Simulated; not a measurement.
# S6Tl4Sn2, PBE: a self-consistent calculation at fixed positions

Program: an electronic-structure code (development build), plane waves with its own PAW datasets. The cell is strained, with displaced atoms. It was generated, and needn't be a real material.

## Input

Lengths are in Å, energies in eV and positions fractional. Keys for the starting density, mixing and convergence are left out.

```yaml
crystal:
  lattice:
    - [0.010017, 3.838063, 0.003013]
    - [11.509229, -1.888937, 0.061529]
    - [0.479545, -0.004428, -7.344794]
  atoms:
    - { symbol: S, position: [0.098531, 0.160895, 0.989891] }
    - { symbol: S, position: [0.922621, 0.838122, 0.99372] }
    - { symbol: Tl, position: [0.528095, 0.018404, 0.701711] }
    - { symbol: Tl, position: [0.439264, 0.977978, 0.217937] }
    - { symbol: Tl, position: [0.335108, 0.666227, 0.818367] }
    - { symbol: Tl, position: [0.668631, 0.29881, 0.208469] }
    - { symbol: Sn, position: [0.134316, 0.288822, 0.741381] }
    - { symbol: Sn, position: [0.855482, 0.710848, 0.257922] }
    - { symbol: S, position: [0.10636, 0.181772, 0.493216] }
    - { symbol: S, position: [0.839214, 0.809767, 0.511541] }
    - { symbol: S, position: [0.753377, 0.441539, 0.739229] }
    - { symbol: S, position: [0.244109, 0.575209, 0.286249] }
kpoints:
  mp_grid: { grid: [5, 2, 3], shift: [0.5, 0.0, 0.5] }
magnetization:
  spin_polarized: false
scf:
  occupations: { method: fermi_dirac }
  lower_state_search: "off"
hamiltonian:
  pseudopotentials: { kind: paw }
  xc: pbe
basis:
  ecutwfc: 420
```

## Result

- Free energy: -63241.0932 eV per cell, -5270.0911 eV per atom (its zero depends on the PAW datasets)
- Energy extrapolated to zero smearing: -63241.0927 eV per cell
- Valence electrons: 116
- k-points at the start of the run: 16
- Spin: not polarised

Electrons near each atom are the smooth valence density's integral over a sphere (radii in Å: S 1.32, Tl 1.40, Sn 1.40). The spheres may overlap, only waves up to 11 Å⁻¹ are summed, and the values aren't ionic charges.

| Atom | Electrons |
|---|---|
| S 1 | 5.37 |
| S 2 | 5.30 |
| Tl 3 | 11.17 |
| Tl 4 | 11.18 |
| Tl 5 | 11.15 |
| Tl 6 | 11.17 |
| Sn 7 | 12.45 |
| Sn 8 | 12.50 |
| S 9 | 5.38 |
| S 10 | 5.34 |
| S 11 | 5.20 |
| S 12 | 5.30 |

Long-wave Fourier components of the smooth valence density, as its integral over the cell times exp(-iG·r), in electrons:

| h k l | d, Å | Re | Im |
|---|---|---|---|
| 0 1 0 | 11.494 | 8.16 | -0.12 |
| 0 0 1 | 7.347 | 3.68 | -0.12 |
| 0 1 1 | 6.365 | 9.49 | -0.57 |
| 0 1 -1 | 6.029 | -11.8 | 3.40 |
| 0 2 0 | 5.747 | -18.5 | -3.70 |
| 0 2 1 | 4.664 | -1.36 | 3.57 |
| 0 2 -1 | 4.401 | -3.71 | -3.49 |
| 0 3 0 | 3.831 | 27.8 | 5.53 |
| 1 0 0 | 3.789 | -1.34 | -0.78 |
| 1 -1 0 | 3.782 | -5.37 | 0.40 |
| 0 0 2 | 3.674 | -37.9 | -4.33 |
| 0 1 2 | 3.562 | -3.90 | -8.30 |
| 0 3 1 | 3.483 | 6.56 | 2.22 |
| 0 1 -2 | 3.440 | 17.6 | 11.5 |

This state isn't known to be the ground state.
